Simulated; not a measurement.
# YSe, a composed functional: a self-consistent calculation at fixed positions

Program: an electronic-structure code (development build), plane waves with its own PAW datasets. The cell is a crystal's, with a point defect. It was generated, and needn't be a real material.

## Input

Lengths are in Å, energies in eV and positions fractional. Keys for the starting density, mixing and convergence are left out.

```yaml
crystal:
  lattice:
    - [-0.027717, 2.860532, 2.783047]
    - [2.799164, 0.02037, 2.734961]
    - [2.787538, 2.80082, 0.031995]
  atoms:
    - { symbol: "Y", position: [0.543076, 0.453526, 0.526878] }
    - { symbol: Se, position: [0.979045, 0.00211, 0.030121] }
kpoints:
  mp_grid: { grid: [3, 3, 3], shift: [0, 0, 0] }
magnetization:
  spin_polarized: false
scf:
  occupations: { method: fermi_dirac }
hamiltonian:
  pseudopotentials: { kind: paw }
  xc:
    exchange: pbe
    correlation: pbe
    exx: [{ coeff: 0.331, omega: 1.062 }, { coeff: 0.048 }]
basis:
  ecutwfc: 420
```

## Result

The hybrid ran on the mesh above. Its free energy and density were then corrected to a 6×6×6 mesh, by adding the change that a PBE run showed between the two meshes.

- Free energy: -9325.3817 eV per cell, -4662.6909 eV per atom (its zero depends on the PAW datasets)
- Valence electrons: 27
- k-points at the start of the run: 14
- Spin: not polarised

Electrons near each atom are the smooth valence density's integral over a sphere (radii in Å: Y 1.40, Se 1.40). The spheres may overlap, only waves up to 11 Å⁻¹ are summed, and the values aren't ionic charges.

| Atom | Electrons |
|---|---|
| Y 1 | 9.07 |
| Se 2 | 15.35 |

Long-wave Fourier components of the smooth valence density, as its integral over the cell times exp(-iG·r), in electrons:

| h k l | d, Å | Re | Im |
|---|---|---|---|
| 1 0 0 | 3.273 | 5.86 | 3.10 |
| 1 1 1 | 3.231 | 5.78 | 0.03 |
| 0 1 0 | 3.198 | 5.97 | -1.80 |
| 0 0 1 | 3.181 | 5.61 | -1.19 |
| 1 0 1 | 2.819 | 14.8 | -2.69 |
| 0 1 1 | 2.807 | 15.0 | -1.49 |
| 1 1 0 | 2.742 | 14.9 | 1.31 |
| 1 -1 0 | 2.003 | 10.1 | -0.36 |
| 2 1 1 | 1.995 | 10.3 | -0.65 |
| 1 1 2 | 1.976 | 10.0 | -2.83 |
| 1 0 -1 | 1.967 | 9.96 | 2.15 |
| 1 2 1 | 1.956 | 10.2 | -0.26 |
| 0 1 -1 | 1.938 | 9.77 | 2.48 |
| 2 0 1 | 1.716 | 5.03 | 1.77 |

This state isn't known to be the ground state.
